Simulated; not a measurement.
# O8In2Tb2, r2SCAN +U: a self-consistent calculation at fixed positions

Program: an electronic-structure code (development build), plane waves with its own PAW datasets. The cell is a known structure type with other elements put in, at an estimated volume. It was generated, and needn't be a real material.

## Input

Lengths are in Å, energies in eV and positions fractional. Keys for the starting density, mixing and convergence are left out.

```yaml
crystal:
  lattice:
    - [-3.783571, 3.783571, 3.348245]
    - [3.783571, -3.783571, 3.348245]
    - [3.783571, 3.783571, -3.348245]
  atoms:
    - { symbol: O, position: [0.54, 0.35, 0.19] }
    - { symbol: O, position: [0.1, 0.41, 0.31] }
    - { symbol: O, position: [0.16, 0.35, 0.81] }
    - { symbol: O, position: [0.1, 0.79, 0.69] }
    - { symbol: O, position: [0.21, 0.9, 0.31] }
    - { symbol: O, position: [0.65, 0.46, 0.81] }
    - { symbol: O, position: [0.59, 0.9, 0.69] }
    - { symbol: O, position: [0.65, 0.84, 0.19] }
    - { symbol: In, position: [0.5, 0.5, 0.0] }
    - { symbol: In, position: [0.25, 0.75, 0.5] }
    - { symbol: Tb, position: [0.0, 0.0, 0.0] }
    - { symbol: Tb, position: [0.75, 0.25, 0.5] }
kpoints:
  mp_grid: { grid: [4, 4, 4], shift: [0.5, 0.5, 0.5] }
magnetization:
  spin_polarized: false
scf:
  occupations: { method: fermi_dirac }
hamiltonian:
  pseudopotentials: { kind: paw }
  xc: r2scan
  hubbard:
    projectors: all-electron-ortho-atomic
    sites: [{ species: Tb, l: f, u_eff: 4.59 }]
basis:
  ecutwfc: 500
```

## Result

- Free energy: -35662.4595 eV per cell, -2971.8716 eV per atom (its zero depends on the PAW datasets)
- Energy extrapolated to zero smearing: -35662.2135 eV per cell
- Valence electrons: 112
- k-points at the start of the run: 32 (the crystal's symmetry wasn't imposed)
- Spin: not polarised

Electrons near each atom are the smooth valence density's integral over a sphere (radii in Å: O 0.95, In 1.40, Tb 1.40). The spheres may overlap, only waves up to 11 Å⁻¹ are summed, and the values aren't ionic charges.

| Atom | Electrons |
|---|---|
| O 1 | 5.72 |
| O 2 | 5.72 |
| O 3 | 5.72 |
| O 4 | 5.72 |
| O 5 | 5.72 |
| O 6 | 5.72 |
| O 7 | 5.72 |
| O 8 | 5.72 |
| In 9 | 13.88 |
| In 10 | 13.88 |
| Tb 11 | 16.41 |
| Tb 12 | 16.41 |

Eigenvalues of the Hubbard occupation matrices (for one spin):

- Tb 11 4f: 0.01 0.01 0.01 0.99 0.99 0.99 1.00
- Tb 12 4f: 0.01 0.01 0.01 0.99 0.99 0.99 1.00

Long-wave Fourier components of the smooth valence density, as its integral over the cell times exp(-iG·r), in electrons:

| h k l | d, Å | Re | Im |
|---|---|---|---|
| 0 1 0 | 5.015 | 1.69 | -1.70 |
| 0 1 -1 | 5.015 | 1.70 | 1.69 |
| 1 0 0 | 5.015 | 1.70 | 1.69 |
| 1 0 -1 | 5.015 | 1.69 | -1.70 |
| 1 -1 1 | 3.784 | 49.4 | 0.00 |
| 1 -1 -1 | 3.784 | 49.4 | 0.00 |
| 0 1 1 | 3.020 | -2.14 | -2.15 |
| 0 1 -2 | 3.020 | -2.15 | 2.14 |
| 1 0 1 | 3.020 | -2.15 | 2.14 |
| 1 0 -2 | 3.020 | -2.14 | -2.15 |
| 1 -2 1 | 3.020 | -2.15 | -2.14 |
| 2 -1 0 | 3.020 | -2.15 | 2.14 |
| 1 -2 0 | 3.020 | -2.14 | 2.15 |
| 2 -1 -1 | 3.020 | -2.14 | -2.15 |

This state isn't known to be the ground state.
